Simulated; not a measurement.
# Al2O4H4, r2SCAN: a self-consistent calculation at fixed positions

Program: an electronic-structure code (development build), plane waves with its own PAW datasets. The cell matches entry 9017379 of the Crystallography Open Database, at 0.986 times its volume per atom.

## Input

Lengths are in Å, energies in eV and positions fractional. Keys for the starting density, mixing and convergence are left out.

```yaml
crystal:
  lattice:
    - [1.43121777, 6.09113543, 0.0]
    - [1.43121777, -6.09113543, 0.0]
    - [0.0, 0.0, -3.69150675]
  atoms:
    - { symbol: Al, position: [0.6828, 0.3172, 0.75] }
    - { symbol: Al, position: [0.3172, 0.6828, 0.25] }
    - { symbol: O, position: [0.2902, 0.7098, 0.75] }
    - { symbol: O, position: [0.7098, 0.2902, 0.25] }
    - { symbol: O, position: [0.082, 0.918, 0.75] }
    - { symbol: O, position: [0.918, 0.082, 0.25] }
    - { symbol: H, position: [0.0186, 0.9814, 0.6076] }
    - { symbol: H, position: [0.9814, 0.0186, 0.1076] }
    - { symbol: H, position: [0.9814, 0.0186, 0.3924] }
    - { symbol: H, position: [0.0186, 0.9814, 0.8924] }
kpoints:
  mp_grid: { grid: [6, 6, 5], shift: [0.5, 0.5, 0.5] }
magnetization:
  spin_polarized: false
scf:
  occupations: { method: fermi_dirac }
  lower_state_search: "off"
hamiltonian:
  pseudopotentials: { kind: paw }
  xc: r2scan
basis:
  ecutwfc: 500
```

## Result

- Free energy: -3413.5676 eV per cell, -341.3568 eV per atom (its zero depends on the PAW datasets)
- Energy extrapolated to zero smearing: -3413.5484 eV per cell
- Valence electrons: 34
- k-points at the start of the run: 36
- Spin: not polarised

Electrons near each atom are the smooth valence density's integral over a sphere (radii in Å: Al 1.40, O 0.95, H 0.66). The spheres may overlap, only waves up to 11 Å⁻¹ are summed, and the values aren't ionic charges.

| Atom | Electrons |
|---|---|
| Al 1 | 3.96 |
| Al 2 | 3.96 |
| O 3 | 5.96 |
| O 4 | 5.96 |
| O 5 | 6.28 |
| O 6 | 6.28 |
| H 7 | 1.33 |
| H 8 | 1.33 |
| H 9 | 1.33 |
| H 10 | 1.33 |

Long-wave Fourier components of the smooth valence density, as its integral over the cell times exp(-iG·r), in electrons:

| h k l | d, Å | Re | Im |
|---|---|---|---|
| 1 -1 0 | 6.091 | -3.32 | 0.00 |
| 1 -1 1 | 3.157 | 4.39 | 0.00 |
| 1 -1 -1 | 3.157 | -4.39 | 0.00 |
| 2 -2 0 | 3.046 | 2.76 | 0.00 |
| 0 1 0 | 2.787 | 7.10 | 0.00 |
| 1 0 0 | 2.787 | 7.10 | 0.00 |
| 2 -2 1 | 2.349 | 13.2 | 0.00 |
| 2 -2 -1 | 2.349 | -13.2 | 0.00 |
| 1 -2 0 | 2.340 | 7.11 | 0.00 |
| 2 -1 0 | 2.340 | 7.11 | 0.00 |
| 0 1 1 | 2.224 | -10.5 | 0.00 |
| 0 1 -1 | 2.224 | 10.5 | 0.00 |
| 1 0 1 | 2.224 | 10.5 | 0.00 |
| 1 0 -1 | 2.224 | -10.5 | 0.00 |

This state isn't known to be the ground state.
